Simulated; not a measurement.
# AsGdS2, r2SCAN: a self-consistent calculation at fixed positions

Program: an electronic-structure code (development build), plane waves with its own PAW datasets. The cell is a known structure type with other elements put in, at an estimated volume. It was generated, and needn't be a real material.

## Input

Lengths are in Å, energies in eV and positions fractional. Keys for the starting density, mixing and convergence are left out.

```yaml
crystal:
  lattice:
    - [4.058069, 0.0, 0.0]
    - [-2.029035, 3.514395, 0.0]
    - [-2.029035, 1.171462, 6.713395]
  atoms:
    - { symbol: As, position: [0.0, 0.0, 0.0] }
    - { symbol: Gd, position: [0.5, 0.5, 0.5] }
    - { symbol: S, position: [0.24472, 0.75528, 0.73416] }
    - { symbol: S, position: [0.75528, 0.24472, 0.26584] }
kpoints:
  mp_grid: { grid: [5, 5, 3], shift: [0.0, 0.0, 0.0] }
magnetization:
  spin_polarized: false
scf:
  occupations: { method: methfessel_paxton, width: 0.1846 }
  lower_state_search: standard
hamiltonian:
  pseudopotentials: { kind: paw }
  xc: r2scan
basis:
  ecutwfc: 500
```

## Result

- Free energy: -16017.5733 eV per cell, -4004.3933 eV per atom (its zero depends on the PAW datasets)
- Energy extrapolated to zero smearing: -16017.5739 eV per cell
- Valence electrons: 45
- k-points at the start of the run: 24
- Spin: not polarised

Electrons near each atom are the smooth valence density's integral over a sphere (radii in Å: As 1.40, Gd 1.40, S 1.32). The spheres may overlap, only waves up to 11 Å⁻¹ are summed, and the values aren't ionic charges.

| Atom | Electrons |
|---|---|
| As 1 | 13.47 |
| Gd 2 | 15.85 |
| S 3 | 5.27 |
| S 4 | 5.27 |

Long-wave Fourier components of the smooth valence density, as its integral over the cell times exp(-iG·r), in electrons:

| h k l | d, Å | Re | Im |
|---|---|---|---|
| 0 0 1 | 6.713 | -3.15 | 0.00 |
| 0 1 0 | 3.462 | -0.71 | 0.00 |
| 1 -1 -1 | 3.462 | -0.71 | 0.00 |
| 1 0 0 | 3.462 | -0.71 | 0.00 |
| 0 0 2 | 3.357 | 16.1 | 0.00 |
| 0 1 1 | 3.318 | 15.8 | 0.00 |
| 1 -1 0 | 3.318 | 15.8 | 0.00 |
| 1 0 -1 | 3.318 | 15.8 | 0.00 |
| 0 1 -1 | 2.882 | 24.7 | 0.00 |
| 1 -1 -2 | 2.882 | 24.7 | 0.00 |
| 1 0 1 | 2.882 | 24.7 | 0.00 |
| 0 1 2 | 2.648 | 0.42 | 0.00 |
| 1 -1 1 | 2.648 | 0.41 | 0.00 |
| 1 0 -2 | 2.648 | 0.42 | 0.00 |

This state isn't known to be the ground state.
